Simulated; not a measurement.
# Cs2Au2Te2Pd, revPBE +U: a self-consistent calculation at fixed positions

Program: an electronic-structure code (development build), plane waves with its own PAW datasets. The cell is a crystal's, with a point defect. It was generated, and needn't be a real material.

## Input

Lengths are in Å, energies in eV and positions fractional. Keys for the starting density, mixing and convergence are left out.

```yaml
crystal:
  lattice:
    - [6.300042, -0.027215, 0.014286]
    - [-0.023341, 5.423746, 0.016794]
    - [0.016496, 0.022611, 7.313417]
  atoms:
    - { symbol: Cs, position: [0.258751, 0.524851, 0.735824] }
    - { symbol: Cs, position: [0.73083, 0.520305, 0.291697] }
    - { symbol: Au, position: [0.020987, 0.017575, 0.994915] }
    - { symbol: Au, position: [0.45875, 0.995491, 0.00895] }
    - { symbol: Te, position: [0.234401, 0.997891, 0.287265] }
    - { symbol: Te, position: [0.721725, 0.996563, 0.718879] }
    - { symbol: Pd, position: [0.791733, 0.341517, 0.849135] }
kpoints:
  mp_grid: { grid: [3, 4, 3], shift: [0.5, 0.5, 0.5] }
magnetization:
  spin_polarized: false
scf:
  occupations: { method: cold, width: 0.2317 }
  lower_state_search: "off"
hamiltonian:
  pseudopotentials: { kind: paw }
  xc: revpbe
  hubbard:
    projectors: all-electron-ortho-atomic
    sites: [{ species: Pd, l: d, u: 2.55, j: 0.64 }]
basis:
  ecutwfc: 420
```

## Result

- Free energy: -58626.0352 eV per cell, -8375.1479 eV per atom (its zero depends on the PAW datasets)
- Energy extrapolated to zero smearing: -58626.0352 eV per cell
- Valence electrons: 106
- k-points at the start of the run: 18
- Spin: not polarised

Electrons near each atom are the smooth valence density's integral over a sphere (radii in Å: Cs 1.40, Au 1.40, Te 1.40, Pd 1.40). The spheres may overlap, only waves up to 11 Å⁻¹ are summed, and the values aren't ionic charges.

| Atom | Electrons |
|---|---|
| Cs 1 | 6.71 |
| Cs 2 | 6.69 |
| Au 3 | 17.99 |
| Au 4 | 17.97 |
| Te 5 | 14.29 |
| Te 6 | 14.51 |
| Pd 7 | 17.73 |

Eigenvalues of the Hubbard occupation matrices (for one spin):

- Pd 7 4d: 0.92 0.97 0.98 0.98 0.99

Long-wave Fourier components of the smooth valence density, as its integral over the cell times exp(-iG·r), in electrons:

| h k l | d, Å | Re | Im |
|---|---|---|---|
| 0 0 1 | 7.313 | 35.8 | 13.4 |
| 1 0 0 | 6.300 | 2.34 | 8.86 |
| 0 1 0 | 5.423 | 38.4 | -12.3 |
| 1 0 1 | 4.784 | -22.7 | 3.46 |
| 1 0 -1 | 4.762 | 28.7 | 0.58 |
| 0 1 1 | 4.369 | 31.6 | -15.6 |
| 0 1 -1 | 4.343 | 12.0 | -1.79 |
| 1 -1 0 | 4.128 | -13.3 | -7.97 |
| 1 1 0 | 4.093 | 9.65 | -18.4 |
| 0 0 2 | 3.657 | -4.98 | 14.1 |
| 1 -1 -1 | 3.598 | 18.6 | 8.40 |
| 1 -1 1 | 3.592 | -32.7 | -17.6 |
| 1 1 1 | 3.583 | -15.3 | -5.64 |
| 1 1 -1 | 3.560 | 26.0 | -17.5 |

This state isn't known to be the ground state.
